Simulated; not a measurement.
# Nb6Mn6Si6, r2SCAN: a self-consistent calculation at fixed positions

Program: an electronic-structure code (development build), plane waves with its own PAW datasets. The cell is strained, with displaced atoms. It was generated, and needn't be a real material.

## Input

Lengths are in Å, energies in eV and positions fractional. Keys for the starting density, mixing and convergence are left out.

```yaml
crystal:
  lattice:
    - [6.34632, 0.005832, -0.022045]
    - [-3.168109, 5.566207, -0.002694]
    - [-0.024416, -0.017541, 7.068284]
  atoms:
    - { symbol: Nb, position: [0.58624, 0.008981, 0.228402] }
    - { symbol: Nb, position: [0.574583, 0.004008, 0.732371] }
    - { symbol: Nb, position: [0.398444, 0.418837, 0.251773] }
    - { symbol: Nb, position: [0.397605, 0.397105, 0.759285] }
    - { symbol: Nb, position: [0.02315, 0.594221, 0.260313] }
    - { symbol: Nb, position: [0.019645, 0.566556, 0.745081] }
    - { symbol: Mn, position: [0.253373, 0.003096, 0.998659] }
    - { symbol: Mn, position: [0.223328, 0.010424, 0.486178] }
    - { symbol: Mn, position: [0.752109, 0.745597, 0.989609] }
    - { symbol: Mn, position: [0.766971, 0.743937, 0.490422] }
    - { symbol: Mn, position: [0.958841, 0.229524, 0.021731] }
    - { symbol: Mn, position: [0.022698, 0.258433, 0.496005] }
    - { symbol: Si, position: [0.329418, 0.678927, 0.017859] }
    - { symbol: Si, position: [0.351599, 0.673451, 0.500087] }
    - { symbol: Si, position: [0.671247, 0.335255, 0.007509] }
    - { symbol: Si, position: [0.661493, 0.327871, 0.48651] }
    - { symbol: Si, position: [0.001541, 0.012676, 0.238482] }
    - { symbol: Si, position: [0.008228, 0.970932, 0.764518] }
kpoints:
  mp_grid: { grid: [3, 3, 3], shift: [0.5, 0.0, 0.0] }
magnetization:
  spin_polarized: false
scf:
  occupations: { method: fermi_dirac }
  lower_state_search: "off"
hamiltonian:
  pseudopotentials: { kind: paw }
  xc: r2scan
basis:
  ecutwfc: 500
```

## Result

- Free energy: -54645.4861 eV per cell, -3035.8603 eV per atom (its zero depends on the PAW datasets)
- Energy extrapolated to zero smearing: -54645.2488 eV per cell
- Valence electrons: 192
- k-points at the start of the run: 14
- Spin: not polarised

Electrons near each atom are the smooth valence density's integral over a sphere (radii in Å: Nb 1.40, Mn 1.40, Si 1.40). The spheres may overlap, only waves up to 11 Å⁻¹ are summed, and the values aren't ionic charges.

| Atom | Electrons |
|---|---|
| Nb 1 | 11.61 |
| Nb 2 | 11.35 |
| Nb 3 | 11.52 |
| Nb 4 | 11.35 |
| Nb 5 | 11.52 |
| Nb 6 | 11.42 |
| Mn 7 | 15.19 |
| Mn 8 | 15.09 |
| Mn 9 | 14.98 |
| Mn 10 | 14.91 |
| Mn 11 | 15.18 |
| Mn 12 | 15.01 |
| Si 13 | 4.13 |
| Si 14 | 4.10 |
| Si 15 | 4.13 |
| Si 16 | 3.95 |
| Si 17 | 4.35 |
| Si 18 | 4.13 |

Long-wave Fourier components of the smooth valence density, as its integral over the cell times exp(-iG·r), in electrons:

| h k l | d, Å | Re | Im |
|---|---|---|---|
| 0 0 1 | 7.068 | 0.18 | -4.05 |
| 0 1 0 | 5.569 | 12.2 | -2.80 |
| 1 0 0 | 5.518 | 15.0 | -3.66 |
| 1 -1 0 | 5.510 | 11.5 | 0.35 |
| 0 1 -1 | 4.385 | 4.10 | 1.07 |
| 1 0 -1 | 4.368 | -4.46 | 7.00 |
| 0 1 1 | 4.364 | 2.92 | -0.93 |
| 1 -1 -1 | 4.353 | -6.33 | 1.38 |
| 1 -1 1 | 4.338 | -2.57 | 0.57 |
| 1 0 1 | 4.332 | -4.66 | 2.58 |
| 0 0 2 | 3.534 | 24.0 | 0.07 |
| 1 1 0 | 3.207 | -30.2 | -12.2 |
| 1 -2 0 | 3.202 | -29.9 | -18.6 |
| 2 -1 0 | 3.173 | -28.2 | 12.9 |

This state isn't known to be the ground state.
